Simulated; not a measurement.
# Bi4Ba4Ag4, PBE: a self-consistent calculation at fixed positions

Program: an electronic-structure code (development build), plane waves with its own PAW datasets. The cell is strained, with displaced atoms. It was generated, and needn't be a real material.

## Input

Lengths are in Å, energies in eV and positions fractional. Keys for the starting density, mixing and convergence are left out.

```yaml
crystal:
  lattice:
    - [7.508686, 4.361351, -0.044959]
    - [-2.490762, 4.340337, -0.019288]
    - [2.48526, 4.296034, 9.13456]
  atoms:
    - { symbol: Bi, position: [0.286048, 0.631119, 0.748072] }
    - { symbol: Bi, position: [0.792677, 0.11213, 0.7566] }
    - { symbol: Bi, position: [0.202583, 0.867038, 0.249823] }
    - { symbol: Bi, position: [0.711109, 0.369567, 0.241847] }
    - { symbol: Ba, position: [0.039717, 0.3689, 0.252876] }
    - { symbol: Ba, position: [0.547144, 0.884776, 0.249075] }
    - { symbol: Ba, position: [0.460623, 0.142737, 0.740827] }
    - { symbol: Ba, position: [0.954263, 0.643072, 0.741547] }
    - { symbol: Ag, position: [0.002344, 0.988026, 0.00058] }
    - { symbol: Ag, position: [0.497483, 0.492954, 0.999681] }
    - { symbol: Ag, position: [0.25229, 0.251618, 0.505433] }
    - { symbol: Ag, position: [0.752093, 0.749835, 0.490269] }
kpoints:
  mp_grid: { grid: [3, 4, 2], shift: [0.5, 0.5, 0.5] }
magnetization:
  spin_polarized: false
scf:
  occupations: { method: fermi_dirac }
  lower_state_search: "off"
hamiltonian:
  pseudopotentials: { kind: paw }
  xc: pbe
basis:
  ecutwfc: 420
```

## Result

- Free energy: -103741.6452 eV per cell, -8645.1371 eV per atom (its zero depends on the PAW datasets)
- Energy extrapolated to zero smearing: -103741.5633 eV per cell
- Valence electrons: 176
- k-points at the start of the run: 12
- Spin: not polarised

Electrons near each atom are the smooth valence density's integral over a sphere (radii in Å: Bi 1.40, Ba 1.40, Ag 1.40). The spheres may overlap, only waves up to 11 Å⁻¹ are summed, and the values aren't ionic charges.

| Atom | Electrons |
|---|---|
| Bi 1 | 13.04 |
| Bi 2 | 13.07 |
| Bi 3 | 13.04 |
| Bi 4 | 13.06 |
| Ba 5 | 7.59 |
| Ba 6 | 7.57 |
| Ba 7 | 7.55 |
| Ba 8 | 7.61 |
| Ag 9 | 17.86 |
| Ag 10 | 17.86 |
| Ag 11 | 17.87 |
| Ag 12 | 17.88 |

Long-wave Fourier components of the smooth valence density, as the integral over the cell of the density times exp(-iG·r), in electrons:

| h k l | d, Å | Re | Im |
|---|---|---|---|
| 0 0 1 | 9.166 | 0.11 | -0.54 |
| 1 0 0 | 7.879 | 1.24 | 0.21 |
| 1 0 1 | 7.816 | 1.96 | 0.41 |
| 1 0 -1 | 5.022 | -1.94 | 1.14 |
| 1 0 2 | 4.973 | -4.20 | -0.26 |
| 0 1 0 | 4.837 | 1.04 | 1.18 |
| 0 1 1 | 4.818 | 0.51 | 0.35 |
| 0 0 2 | 4.583 | -5.95 | -0.91 |
| 1 1 1 | 4.345 | 29.8 | 1.14 |
| 2 0 1 | 4.341 | 27.5 | -1.28 |
| 1 -1 0 | 4.326 | 29.7 | -2.34 |
| 1 1 0 | 3.945 | 18.0 | 5.00 |
| 2 0 0 | 3.939 | -17.6 | -0.07 |
| 1 -1 1 | 3.914 | -16.7 | 0.18 |

This state isn't known to be the ground state.
